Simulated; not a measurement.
# Ca2Se6, PBE with spin-orbit coupling: a self-consistent calculation at fixed positions

Program: an electronic-structure code (development build), plane waves with its own PAW datasets. The cell is a known structure type with other elements put in, then strained and with its atoms displaced. It was generated, and needn't be a real material.

## Input

Lengths are in Å, energies in eV and positions fractional. Keys for the starting density, mixing and convergence are left out.

```yaml
crystal:
  lattice:
    - [6.917597, -0.270495, 0.025181]
    - [-0.270495, 6.970322, 0.16376]
    - [0.014692, 0.095545, 3.990002]
  atoms:
    - { symbol: Ca, position: [0.999235, 0.980277, 0.049177] }
    - { symbol: Ca, position: [0.484801, 0.50481, 0.01499] }
    - { symbol: Se, position: [0.200905, 0.678693, 0.488826] }
    - { symbol: Se, position: [0.706921, 0.841138, 0.530739] }
    - { symbol: Se, position: [0.797697, 0.316685, 0.476777] }
    - { symbol: Se, position: [0.322231, 0.186262, 0.513407] }
    - { symbol: Se, position: [0.013285, 0.497221, 0.185264] }
    - { symbol: Se, position: [0.503187, 0.989855, 0.812638] }
kpoints:
  mp_grid: { grid: [3, 3, 5], shift: [0.5, 0.0, 0.5] }
magnetization:
  noncollinear: true
  spin_orbit: true
scf:
  occupations: { method: fermi_dirac }
hamiltonian:
  pseudopotentials: { kind: paw_fr }
  xc: pbe
basis:
  ecutwfc: 420
```

## Result

- Free energy: -36454.3560 eV per cell, -4556.7945 eV per atom (its zero depends on the PAW datasets)
- Energy extrapolated to zero smearing: -36454.3551 eV per cell
- Valence electrons: 116
- k-points at the start of the run: 23
- Spin: spinor wavefunctions, with every site's spin moment under 0.01 μB

Electrons near each atom are the smooth valence density's integral over a sphere (radii in Å: Ca 1.40, Se 1.40). The spheres may overlap, only waves up to 11 Å⁻¹ are summed, and the values aren't ionic charges.

| Atom | Electrons |
|---|---|
| Ca 1 | 8.36 |
| Ca 2 | 8.35 |
| Se 3 | 15.26 |
| Se 4 | 15.26 |
| Se 5 | 15.20 |
| Se 6 | 15.13 |
| Se 7 | 15.41 |
| Se 8 | 15.33 |

Long-wave Fourier components of the smooth valence density, as its integral over the cell times exp(-iG·r), in electrons:

| h k l | d, Å | Re | Im |
|---|---|---|---|
| 0 1 0 | 6.948 | 1.23 | 0.61 |
| 1 0 0 | 6.902 | -1.56 | -0.70 |
| 1 -1 0 | 5.100 | -21.1 | 2.75 |
| 1 1 0 | 4.716 | -18.2 | 6.85 |
| 0 0 1 | 3.986 | -27.2 | -1.90 |
| 0 1 1 | 3.532 | -3.99 | 25.4 |
| 0 2 0 | 3.474 | 7.13 | 4.92 |
| 1 0 1 | 3.467 | -0.50 | -26.0 |
| 2 0 0 | 3.451 | -1.37 | 1.92 |
| 1 0 -1 | 3.437 | 2.72 | 23.1 |
| 0 1 -1 | 3.389 | 0.98 | -20.4 |
| 1 -2 0 | 3.205 | 34.0 | -0.48 |
| 2 -1 0 | 3.192 | -24.7 | 1.00 |
| 1 -1 -1 | 3.184 | 10.8 | -1.33 |

This state isn't known to be the ground state.
